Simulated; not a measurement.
# Sr2Rh3S2O2, PBE: a self-consistent calculation at fixed positions

Program: an electronic-structure code (development build), plane waves with its own PAW datasets. The cell is a known structure type with other elements put in, then strained and with its atoms displaced. It was generated, and needn't be a real material.

## Input

Lengths are in Å, energies in eV and positions fractional. Keys for the starting density, mixing and convergence are left out.

```yaml
crystal:
  lattice:
    - [0.004832, 4.058847, 0.037239]
    - [4.001742, 0.004832, 0.029769]
    - [1.934114, 1.945309, -9.140969]
  atoms:
    - { symbol: Sr, position: [0.584043, 0.593341, 0.808705] }
    - { symbol: Sr, position: [0.414164, 0.408114, 0.178578] }
    - { symbol: Rh, position: [0.005419, 0.006804, 0.001077] }
    - { symbol: S, position: [0.18486, 0.178311, 0.661394] }
    - { symbol: S, position: [0.829266, 0.849286, 0.343405] }
    - { symbol: Rh, position: [0.250882, 0.738078, 0.500664] }
    - { symbol: Rh, position: [0.753628, 0.264204, 0.507336] }
    - { symbol: O, position: [0.006439, 0.487562, 0.007281] }
    - { symbol: O, position: [0.478078, 0.007616, 0.990964] }
kpoints:
  mp_grid: { grid: [5, 5, 2], shift: [0.5, 0.0, 0.5] }
magnetization:
  spin_polarized: false
scf:
  occupations: { method: fermi_dirac }
  lower_state_search: "off"
hamiltonian:
  pseudopotentials: { kind: paw }
  xc: pbe
total_charge: 1
basis:
  ecutwfc: 420
```

## Result

- Free energy: -29253.8302 eV per cell, -3250.4256 eV per atom (its zero depends on the PAW datasets)
- Energy extrapolated to zero smearing: -29253.6512 eV per cell
- Valence electrons: 94
- k-points at the start of the run: 25
- Spin: not polarised

Electrons near each atom are the smooth valence density's integral over a sphere (radii in Å: Sr 1.40, Rh 1.40, S 1.32, O 0.95). The spheres may overlap, only waves up to 11 Å⁻¹ are summed, and the values aren't ionic charges.

| Atom | Electrons |
|---|---|
| Sr 1 | 8.04 |
| Sr 2 | 8.05 |
| Rh 3 | 16.52 |
| S 4 | 5.36 |
| S 5 | 5.31 |
| Rh 6 | 16.16 |
| Rh 7 | 16.16 |
| O 8 | 5.68 |
| O 9 | 5.68 |

Long-wave Fourier components of the smooth valence density, as its integral over the cell times exp(-iG·r), in electrons:

| h k l | d, Å | Re | Im |
|---|---|---|---|
| 0 0 1 | 9.172 | -3.20 | 1.14 |
| 0 0 2 | 4.586 | 39.0 | -2.10 |
| 1 0 0 | 3.978 | 5.74 | -1.54 |
| 1 0 1 | 3.947 | 6.03 | -2.62 |
| 0 1 0 | 3.922 | 4.21 | -1.46 |
| 0 1 1 | 3.897 | 8.43 | -1.52 |
| 1 0 -1 | 3.411 | 7.09 | -0.52 |
| 0 1 -1 | 3.371 | 8.72 | -1.14 |
| 1 0 2 | 3.353 | 9.01 | -1.81 |
| 0 1 2 | 3.326 | 4.39 | 0.75 |
| 0 0 3 | 3.058 | -5.59 | 0.26 |
| 1 1 1 | 2.852 | -5.35 | -0.85 |
| 1 -1 0 | 2.846 | -5.32 | 0.24 |
| 1 0 -2 | 2.747 | 19.7 | -0.73 |

This state isn't known to be the ground state.
